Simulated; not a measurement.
# Bi2Ca3Te2S4, a composed functional: a self-consistent calculation at fixed positions

Program: an electronic-structure code (development build), plane waves with its own PAW datasets. The cell is a known structure type with other elements put in, at an estimated volume. It was generated, and needn't be a real material.

## Input

Lengths are in Å, energies in eV and positions fractional. Keys for the starting density, mixing and convergence are left out.

```yaml
crystal:
  lattice:
    - [4.122205, 0.0, 0.0]
    - [-2.061103, 3.569944, 0.0]
    - [-2.061103, 1.189978, 19.798975]
  atoms:
    - { symbol: Bi, position: [0.05416, 0.94584, 0.16248] }
    - { symbol: Bi, position: [0.94584, 0.05416, 0.83752] }
    - { symbol: Ca, position: [0.77739, 0.22261, 0.33217] }
    - { symbol: Ca, position: [0.22261, 0.77739, 0.66783] }
    - { symbol: Ca, position: [0.5, 0.5, 0.5] }
    - { symbol: Te, position: [0.69161, 0.30839, 0.07483] }
    - { symbol: Te, position: [0.30839, 0.69161, 0.92517] }
    - { symbol: S, position: [0.41621, 0.58379, 0.24863] }
    - { symbol: S, position: [0.58379, 0.41621, 0.75137] }
    - { symbol: S, position: [0.13877, 0.86123, 0.41631] }
    - { symbol: S, position: [0.86123, 0.13877, 0.58369] }
kpoints:
  mp_grid: { grid: [5, 5, 1], shift: [0.5, 0.5, 0.5] }
magnetization:
  spin_polarized: false
scf:
  occupations: { method: methfessel_paxton, width: 0.0524 }
  lower_state_search: "off"
hamiltonian:
  pseudopotentials: { kind: paw }
  xc: { exchange: pbe, correlation: pbe }
basis:
  ecutwfc: 420
```

## Result

- Free energy: -47825.6924 eV per cell, -4347.7902 eV per atom (its zero depends on the PAW datasets)
- Energy extrapolated to zero smearing: -47825.6924 eV per cell
- Valence electrons: 116
- k-points at the start of the run: 9
- Spin: not polarised

Electrons near each atom are the smooth valence density's integral over a sphere (radii in Å: Bi 1.40, Ca 1.40, Te 1.40, S 1.32). The spheres may overlap, only waves up to 11 Å⁻¹ are summed, and the values aren't ionic charges.

| Atom | Electrons |
|---|---|
| Bi 1 | 12.74 |
| Bi 2 | 12.74 |
| Ca 3 | 8.41 |
| Ca 4 | 8.41 |
| Ca 5 | 8.40 |
| Te 6 | 14.13 |
| Te 7 | 14.13 |
| S 8 | 5.33 |
| S 9 | 5.33 |
| S 10 | 5.36 |
| S 11 | 5.36 |

Long-wave Fourier components of the smooth valence density, as its integral over the cell times exp(-iG·r), in electrons:

| h k l | d, Å | Re | Im |
|---|---|---|---|
| 0 0 1 | 19.799 | 13.9 | 0.00 |
| 0 0 2 | 9.899 | -0.69 | 0.00 |
| 0 0 3 | 6.600 | -12.6 | 0.00 |
| 0 0 4 | 4.950 | -16.4 | 0.00 |
| 0 0 5 | 3.960 | -15.6 | 0.00 |
| 1 0 0 | 3.563 | 4.04 | 0.00 |
| 1 -1 -1 | 3.563 | 4.04 | 0.00 |
| 0 1 0 | 3.563 | 4.04 | 0.00 |
| 1 0 -1 | 3.544 | -5.02 | 0.00 |
| 1 -1 0 | 3.544 | -5.02 | 0.00 |
| 0 1 1 | 3.544 | -5.02 | 0.00 |
| 1 0 1 | 3.471 | 12.1 | 0.00 |
| 1 -1 -2 | 3.471 | 12.1 | 0.00 |
| 0 1 -1 | 3.471 | 12.1 | 0.00 |

This state isn't known to be the ground state.
